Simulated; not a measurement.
# CaAl2B2, r2SCAN: a self-consistent calculation at fixed positions

Program: an electronic-structure code (development build), plane waves with its own PAW datasets. The cell is a known structure type with other elements put in, at an estimated volume. It was generated, and needn't be a real material.

## Input

Lengths are in Å, energies in eV and positions fractional. Keys for the starting density, mixing and convergence are left out.

```yaml
crystal:
  lattice:
    - [1.901367, 3.29326, 0.0]
    - [-1.901367, 3.29326, 0.0]
    - [0.0, 0.0, 6.578822]
  atoms:
    - { symbol: Ca, position: [0.0, 0.0, 0.0] }
    - { symbol: Al, position: [0.3333, 0.3334, 0.63] }
    - { symbol: Al, position: [0.6667, 0.6666, 0.37] }
    - { symbol: B, position: [0.3333, 0.3334, 0.27] }
    - { symbol: B, position: [0.6667, 0.6666, 0.73] }
kpoints:
  mp_grid: { grid: [6, 6, 3], shift: [0.0, 0.0, 0.5] }
magnetization:
  spin_polarized: false
scf:
  occupations: { method: fermi_dirac }
  lower_state_search: "off"
hamiltonian:
  pseudopotentials: { kind: paw }
  xc: r2scan
basis:
  ecutwfc: 500
```

## Result

- Free energy: -3215.4546 eV per cell, -643.0909 eV per atom (its zero depends on the PAW datasets)
- Energy extrapolated to zero smearing: -3215.4053 eV per cell
- Valence electrons: 22
- k-points at the start of the run: 34
- Spin: not polarised

Electrons near each atom are the smooth valence density's integral over a sphere (radii in Å: Ca 1.40, Al 1.40, B 1.15). The spheres may overlap, only waves up to 11 Å⁻¹ are summed, and the values aren't ionic charges.

| Atom | Electrons |
|---|---|
| Ca 1 | 8.49 |
| Al 2 | 2.25 |
| Al 3 | 2.25 |
| B 4 | 2.64 |
| B 5 | 2.64 |

Long-wave Fourier components of the smooth valence density, as its integral over the cell times exp(-iG·r), in electrons:

| h k l | d, Å | Re | Im |
|---|---|---|---|
| 0 0 1 | 6.579 | 4.98 | 0.00 |
| 0 1 0 | 3.293 | 3.70 | 0.00 |
| 1 0 0 | 3.293 | 3.71 | 0.00 |
| 1 1 0 | 3.293 | 3.71 | 0.00 |
| 0 0 2 | 3.289 | 2.72 | 0.00 |
| 0 1 1 | 2.945 | 4.22 | 0.00 |
| 0 1 -1 | 2.945 | 7.81 | 0.00 |
| 1 0 1 | 2.945 | 4.21 | 0.00 |
| 1 0 -1 | 2.945 | 7.81 | 0.00 |
| 1 1 1 | 2.945 | 7.81 | 0.00 |
| 1 1 -1 | 2.945 | 4.21 | 0.00 |
| 0 1 2 | 2.327 | 5.41 | 0.00 |
| 0 1 -2 | 2.327 | 4.83 | 0.00 |
| 1 0 2 | 2.327 | 5.41 | 0.00 |

This state isn't known to be the ground state.
